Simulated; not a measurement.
# Si6Cr3, r2SCAN +U: a self-consistent calculation at fixed positions

Program: an electronic-structure code (development build), plane waves with its own PAW datasets. The cell is strained, with displaced atoms. It was generated, and needn't be a real material.

## Input

Lengths are in Å, energies in eV and positions fractional. Keys for the starting density, mixing and convergence are left out.

```yaml
crystal:
  lattice:
    - [2.181392, 3.773472, 0.001511]
    - [-2.184626, 3.775339, 0.000174]
    - [0.001923, 0.001399, 6.265838]
  atoms:
    - { symbol: Si, position: [0.146916, 0.142647, 0.011797] }
    - { symbol: Si, position: [0.855028, 0.331915, 0.655509] }
    - { symbol: Si, position: [0.671003, 0.169379, 0.341777] }
    - { symbol: Si, position: [0.831605, 0.865109, 0.005783] }
    - { symbol: Si, position: [0.136436, 0.691596, 0.67825] }
    - { symbol: Si, position: [0.295897, 0.831892, 0.328614] }
    - { symbol: Cr, position: [0.506764, 0.480736, 0.996771] }
    - { symbol: Cr, position: [0.506964, 0.989535, 0.675687] }
    - { symbol: Cr, position: [0.011768, 0.446506, 0.330479] }
kpoints:
  mp_grid: { grid: [5, 5, 3], shift: [0.0, 0.5, 0.5] }
magnetization:
  spin_polarized: false
scf:
  occupations: { method: fermi_dirac }
  lower_state_search: "off"
hamiltonian:
  pseudopotentials: { kind: paw }
  xc: r2scan
  hubbard:
    projectors: all-electron-ortho-atomic
    sites: [{ species: Cr, l: d, u_eff: 4.89 }]
basis:
  ecutwfc: 500
```

## Result

- Free energy: -13966.2588 eV per cell, -1551.8065 eV per atom (its zero depends on the PAW datasets)
- Energy extrapolated to zero smearing: -13966.2583 eV per cell
- Valence electrons: 66
- k-points at the start of the run: 38
- Spin: not polarised

Electrons near each atom are the smooth valence density's integral over a sphere (radii in Å: Si 1.40, Cr 1.40). The spheres may overlap, only waves up to 11 Å⁻¹ are summed, and the values aren't ionic charges.

| Atom | Electrons |
|---|---|
| Si 1 | 4.21 |
| Si 2 | 4.12 |
| Si 3 | 4.13 |
| Si 4 | 4.16 |
| Si 5 | 4.04 |
| Si 6 | 4.09 |
| Cr 7 | 14.15 |
| Cr 8 | 14.11 |
| Cr 9 | 14.29 |

Eigenvalues of the Hubbard occupation matrices (for one spin):

- Cr 7 3d: 0.32 0.43 0.64 0.66 0.77
- Cr 8 3d: 0.33 0.47 0.62 0.65 0.75
- Cr 9 3d: 0.34 0.46 0.62 0.67 0.75

Long-wave Fourier components of the smooth valence density, as the integral over the cell of the density times exp(-iG·r), in electrons:

| h k l | d, Å | Re | Im |
|---|---|---|---|
| 0 0 1 | 6.266 | 0.79 | 0.19 |
| 0 1 0 | 3.781 | -7.56 | -4.19 |
| 1 0 0 | 3.778 | -7.87 | 0.21 |
| 1 1 0 | 3.774 | -7.70 | -2.12 |
| 0 1 -1 | 3.238 | -4.53 | -14.5 |
| 0 1 1 | 3.237 | -11.8 | 15.0 |
| 1 0 1 | 3.236 | -10.4 | -15.1 |
| 1 0 -1 | 3.234 | -7.94 | 16.1 |
| 1 1 1 | 3.234 | 14.8 | 1.47 |
| 1 1 -1 | 3.232 | 19.1 | 2.80 |
| 0 0 2 | 3.133 | -1.20 | 0.61 |
| 0 1 -2 | 2.413 | -10.8 | 12.4 |
| 1 0 2 | 2.413 | -6.31 | 12.7 |
| 0 1 2 | 2.412 | -5.43 | -12.6 |

This state isn't known to be the ground state. Spin polarisation was switched off, and a magnetic state may lie much lower.
